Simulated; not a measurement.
# Si2F8, a composed functional: a self-consistent calculation at fixed positions

Program: an electronic-structure code (development build), plane waves with its own PAW datasets. The cell is strained, with displaced atoms. It was generated, and needn't be a real material.

## Input

Lengths are in Å, energies in eV and positions fractional. Keys for the starting density, mixing and convergence are left out.

```yaml
crystal:
  lattice:
    - [-5.461021, -0.060441, 5.456272]
    - [2.73225, -2.723945, 2.760097]
    - [2.719531, 2.638064, 2.686936]
  atoms:
    - { symbol: Si, position: [0.992166, 0.988685, 0.987154] }
    - { symbol: Si, position: [0.476013, 0.492699, 0.468617] }
    - { symbol: F, position: [0.991349, 0.982828, 0.330285] }
    - { symbol: F, position: [0.476833, 0.499656, 0.849314] }
    - { symbol: F, position: [0.327595, 0.677912, 0.307873] }
    - { symbol: F, position: [0.844641, 0.192468, 0.844148] }
    - { symbol: F, position: [0.158724, 0.152067, 0.816322] }
    - { symbol: F, position: [0.664785, 0.675519, 0.304255] }
    - { symbol: F, position: [0.017914, 0.632422, 0.006071] }
    - { symbol: F, position: [0.492874, 0.159569, 0.508891] }
kpoints:
  mp_grid: { grid: [3, 4, 4], shift: [0.0, 0.5, 0.0] }
magnetization:
  spin_polarized: false
scf:
  occupations: { method: methfessel_paxton, width: 0.1922 }
  lower_state_search: "off"
hamiltonian:
  pseudopotentials: { kind: paw }
  xc: { exchange: r2scan, correlation: pbesol }
basis:
  ecutwfc: 500
```

## Result

- Free energy: -7781.7166 eV per cell, -778.1717 eV per atom (its zero depends on the PAW datasets)
- Energy extrapolated to zero smearing: -7781.7166 eV per cell
- Valence electrons: 64
- k-points at the start of the run: 24
- Spin: not polarised

Electrons near each atom are the smooth valence density's integral over a sphere (radii in Å: Si 1.40, F 0.96). The spheres may overlap, only waves up to 11 Å⁻¹ are summed, and the values aren't ionic charges.

| Atom | Electrons |
|---|---|
| Si 1 | 8.46 |
| Si 2 | 7.68 |
| F 3 | 6.85 |
| F 4 | 6.75 |
| F 5 | 6.91 |
| F 6 | 6.91 |
| F 7 | 6.85 |
| F 8 | 6.75 |
| F 9 | 6.79 |
| F 10 | 6.86 |

Long-wave Fourier components of the smooth valence density, as its integral over the cell times exp(-iG·r), in electrons:

| h k l | d, Å | Re | Im |
|---|---|---|---|
| 1 0 0 | 7.719 | 0.93 | -2.18 |
| 0 1 0 | 4.447 | -0.66 | 0.32 |
| 0 0 1 | 4.355 | 2.46 | -1.29 |
| 1 1 0 | 3.874 | 14.2 | -0.24 |
| 2 0 0 | 3.860 | 15.5 | 1.85 |
| 0 1 1 | 3.853 | 13.9 | 0.98 |
| 1 -1 0 | 3.833 | 12.3 | 1.41 |
| 1 0 -1 | 3.815 | 12.1 | -0.94 |
| 1 0 1 | 3.771 | 14.9 | 1.01 |
| 1 -1 -1 | 3.449 | -1.38 | 2.74 |
| 1 1 1 | 3.446 | 3.17 | -1.60 |
| 2 1 0 | 2.933 | 2.24 | -2.39 |
| 2 0 -1 | 2.908 | 1.04 | -1.50 |
| 2 -1 0 | 2.897 | -2.10 | 0.44 |

This state isn't known to be the ground state.
